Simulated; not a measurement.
# N8Mo8, PBE: a self-consistent calculation at fixed positions

Program: an electronic-structure code (development build), plane waves with its own PAW datasets. The cell matches entry 1532798 of the Crystallography Open Database, at 1.041 times its volume per atom.

## Input

Lengths are in Å, energies in eV and positions fractional. Keys for the starting density, mixing and convergence are left out.

```yaml
crystal:
  lattice:
    - [5.814699, 0.0, 0.0]
    - [2.907344, 5.035674, 0.0]
    - [0.0, 0.0, 5.695345]
  atoms:
    - { symbol: "N", position: [0.6666, 0.6667, 0.82638] }
    - { symbol: "N", position: [0.3333, 0.3333, 0.32638] }
    - { symbol: Mo, position: [0.0, 0.0, 0.55634] }
    - { symbol: Mo, position: [0.0, 0.0, 0.05634] }
    - { symbol: Mo, position: [0.97706, 0.51147, 0.5563] }
    - { symbol: Mo, position: [0.48853, 0.48853, 0.05629] }
    - { symbol: Mo, position: [0.51147, 0.97706, 0.5563] }
    - { symbol: Mo, position: [0.02294, 0.48853, 0.05629] }
    - { symbol: Mo, position: [0.51147, 0.51147, 0.5563] }
    - { symbol: Mo, position: [0.48853, 0.02294, 0.05629] }
    - { symbol: "N", position: [0.33516, 0.83242, 0.29884] }
    - { symbol: "N", position: [0.16759, 0.16758, 0.79884] }
    - { symbol: "N", position: [0.83241, 0.33517, 0.29884] }
    - { symbol: "N", position: [0.66484, 0.16758, 0.79884] }
    - { symbol: "N", position: [0.83241, 0.83242, 0.29884] }
    - { symbol: "N", position: [0.16759, 0.66483, 0.79884] }
kpoints:
  mp_grid: { grid: [4, 4, 3], shift: [0.0, 0.0, 0.0] }
magnetization:
  spin_polarized: false
scf:
  occupations: { method: methfessel_paxton, width: 0.0473 }
  lower_state_search: "off"
hamiltonian:
  pseudopotentials: { kind: paw }
  xc: pbe
basis:
  ecutwfc: 420
```

## Result

- Free energy: -42726.4227 eV per cell, -2670.4014 eV per atom (its zero depends on the PAW datasets)
- Energy extrapolated to zero smearing: -42726.4222 eV per cell
- Valence electrons: 152
- k-points at the start of the run: 17
- Spin: not polarised

Electrons near each atom are the smooth valence density's integral over a sphere (radii in Å: N 1.02, Mo 1.40). The spheres may overlap, only waves up to 11 Å⁻¹ are summed, and the values aren't ionic charges.

| Atom | Electrons |
|---|---|
| N 1 | 4.98 |
| N 2 | 4.98 |
| Mo 3 | 13.01 |
| Mo 4 | 13.01 |
| Mo 5 | 13.06 |
| Mo 6 | 13.06 |
| Mo 7 | 13.06 |
| Mo 8 | 13.06 |
| Mo 9 | 13.06 |
| Mo 10 | 13.06 |
| N 11 | 4.98 |
| N 12 | 4.98 |
| N 13 | 4.98 |
| N 14 | 4.98 |
| N 15 | 4.98 |
| N 16 | 4.98 |

Long-wave Fourier components of the smooth valence density, as its integral over the cell times exp(-iG·r), in electrons:

| h k l | d, Å | Re | Im |
|---|---|---|---|
| 1 0 0 | 5.036 | -0.30 | 0.00 |
| 1 1 0 | 5.036 | -0.30 | 0.00 |
| 0 1 0 | 5.036 | -0.29 | 0.00 |
| 1 0 1 | 3.772 | -1.41 | -4.14 |
| 1 0 -1 | 3.772 | 1.41 | -4.14 |
| 1 1 1 | 3.772 | 1.41 | 4.14 |
| 1 1 -1 | 3.772 | -1.41 | 4.14 |
| 0 1 1 | 3.772 | -1.41 | -4.14 |
| 0 1 -1 | 3.772 | 1.41 | -4.14 |
| 2 1 0 | 2.907 | 0.74 | 0.00 |
| 1 2 0 | 2.907 | 0.74 | 0.00 |
| 1 -1 0 | 2.907 | 0.74 | 0.00 |
| 0 0 2 | 2.848 | 24.8 | -21.5 |
| 2 0 0 | 2.518 | 37.7 | 0.00 |

This state isn't known to be the ground state.
